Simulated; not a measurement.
# Ge2BaAl2, HSE06: a self-consistent calculation at fixed positions

Program: an electronic-structure code (development build), plane waves with its own PAW datasets. The cell is strained, with displaced atoms. It was generated, and needn't be a real material.

## Input

Lengths are in Å, energies in eV and positions fractional. Keys for the starting density, mixing and convergence are left out.

```yaml
crystal:
  lattice:
    - [0.001102, 4.2212, -0.002288]
    - [4.212591, 0.001102, 0.001665]
    - [2.104171, 2.114829, -6.767]
  atoms:
    - { symbol: Ge, position: [0.368552, 0.347474, 0.27599] }
    - { symbol: Ge, position: [0.634568, 0.626667, 0.721308] }
    - { symbol: Ba, position: [0.016508, 0.001871, 0.993706] }
    - { symbol: Al, position: [0.758535, 0.262839, 0.491038] }
    - { symbol: Al, position: [0.238515, 0.768477, 0.505038] }
kpoints:
  mp_grid: { grid: [3, 3, 2], shift: [0, 0, 0] }
magnetization:
  spin_polarized: false
scf:
  occupations: { method: fermi_dirac, width: 0.014 }
hamiltonian:
  pseudopotentials: { kind: paw }
  xc: hse06
basis:
  ecutwfc: 420
```

## Result

The hybrid ran on the mesh above. Its free energy and density were then corrected to a 5×5×3 mesh, by adding the change that a PBE run showed between the two meshes.

- Free energy: -15623.8689 eV per cell, -3124.7738 eV per atom (its zero depends on the PAW datasets)
- Valence electrons: 44
- k-points at the start of the run: 10
- Spin: not polarised

Electrons near each atom are the smooth valence density's integral over a sphere (radii in Å: Ge 1.40, Ba 1.40, Al 1.40). The spheres may overlap, only waves up to 11 Å⁻¹ are summed, and the values aren't ionic charges.

| Atom | Electrons |
|---|---|
| Ge 1 | 13.12 |
| Ge 2 | 13.11 |
| Ba 3 | 7.31 |
| Al 4 | 2.15 |
| Al 5 | 2.14 |

Long-wave Fourier components of the smooth valence density, as its integral over the cell times exp(-iG·r), in electrons:

| h k l | d, Å | Re | Im |
|---|---|---|---|
| 0 0 1 | 6.767 | -1.02 | 0.22 |
| 1 0 1 | 4.031 | -8.78 | -0.32 |
| 1 0 0 | 4.029 | -9.83 | -0.40 |
| 0 1 0 | 4.023 | -9.15 | -1.24 |
| 0 1 1 | 4.021 | -9.56 | -1.16 |
| 0 0 2 | 3.383 | -14.0 | 0.04 |
| 1 0 2 | 3.084 | 21.0 | 0.03 |
| 1 0 -1 | 3.081 | 20.1 | -0.82 |
| 0 1 -1 | 3.080 | 20.7 | 1.08 |
| 0 1 2 | 3.078 | 20.6 | 1.90 |
| 1 1 1 | 2.983 | 21.7 | 1.39 |
| 1 -1 0 | 2.981 | 21.7 | -2.19 |
| 1 1 2 | 2.729 | -0.26 | -0.47 |
| 1 -1 1 | 2.729 | -0.48 | 0.26 |

This state isn't known to be the ground state.
